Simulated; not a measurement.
# O6W2, r2SCAN: a self-consistent calculation at fixed positions

Program: an electronic-structure code (development build), plane waves with its own PAW datasets. The cell is strained, with displaced atoms. It was generated, and needn't be a real material.

## Input

Lengths are in Å, energies in eV and positions fractional. Keys for the starting density, mixing and convergence are left out.

```yaml
crystal:
  lattice:
    - [5.58643516, -0.04772504, -0.04188623]
    - [-0.04772504, 5.89124438, 0.13753923]
    - [-0.02822309, 0.09267442, 3.81895651]
  atoms:
    - { symbol: O, position: [0.25104978, 0.25113572, 0.47280185] }
    - { symbol: O, position: [0.75277479, 0.74791895, 0.52689997] }
    - { symbol: W, position: [0.2486707, 0.24704353, 0.93176837], spin: 1.0 }
    - { symbol: W, position: [0.74788943, 0.74338485, 0.08061459], spin: 1.0 }
    - { symbol: O, position: [0.00023499, 0.99801455, 0.99267673] }
    - { symbol: O, position: [0.50199189, 0.99702656, 0.98972478] }
    - { symbol: O, position: [0.49911477, 0.49820056, 0.00079481] }
    - { symbol: O, position: [0.9981846, 0.49671178, 0.00268315] }
kpoints:
  mp_grid: { grid: [3, 3, 5], shift: [0.0, 0.0, 0.0] }
magnetization:
  spin_polarized: true
scf:
  occupations: { method: tetrahedron }
hamiltonian:
  pseudopotentials: { kind: paw }
  xc: r2scan
basis:
  ecutwfc: 500
```

## Result

- Free energy: -24206.1998 eV per cell, -3025.7750 eV per atom (its zero depends on the PAW datasets)
- Valence electrons: 64
- k-points at the start of the run: 23
- Spin: collinear, with every site's spin moment under 0.01 μB

Electrons near each atom are the smooth valence density's integral over a sphere (radii in Å: O 0.95, W 1.40). The spheres may overlap, only waves up to 11 Å⁻¹ are summed, and the values aren't ionic charges.

| Atom | Electrons |
|---|---|
| O 1 | 5.84 |
| O 2 | 5.88 |
| W 3 | 12.83 |
| W 4 | 12.94 |
| O 5 | 5.66 |
| O 6 | 5.64 |
| O 7 | 5.67 |
| O 8 | 5.63 |

Long-wave Fourier components of the smooth valence density, as the integral over the cell of the density times exp(-iG·r), in electrons:

| h k l | d, Å | Re | Im |
|---|---|---|---|
| 0 1 0 | 5.886 | -0.36 | -0.03 |
| 1 0 0 | 5.585 | 0.01 | 0.08 |
| 1 -1 0 | 4.085 | 28.5 | -0.40 |
| 1 1 0 | 4.019 | -28.2 | -0.71 |
| 0 0 1 | 3.816 | 25.8 | -0.17 |
| 0 1 1 | 3.273 | 5.30 | 0.57 |
| 1 0 -1 | 3.172 | -5.30 | -0.12 |
| 0 1 -1 | 3.135 | -5.21 | -1.06 |
| 1 0 1 | 3.130 | 5.08 | -0.21 |
| 0 2 0 | 2.943 | -4.81 | -0.34 |
| 1 -1 -1 | 2.850 | 3.30 | 0.50 |
| 1 1 1 | 2.798 | -3.18 | -0.16 |
| 2 0 0 | 2.793 | -4.47 | -0.07 |
| 1 1 -1 | 2.737 | -2.86 | -1.03 |

This state isn't known to be the ground state.
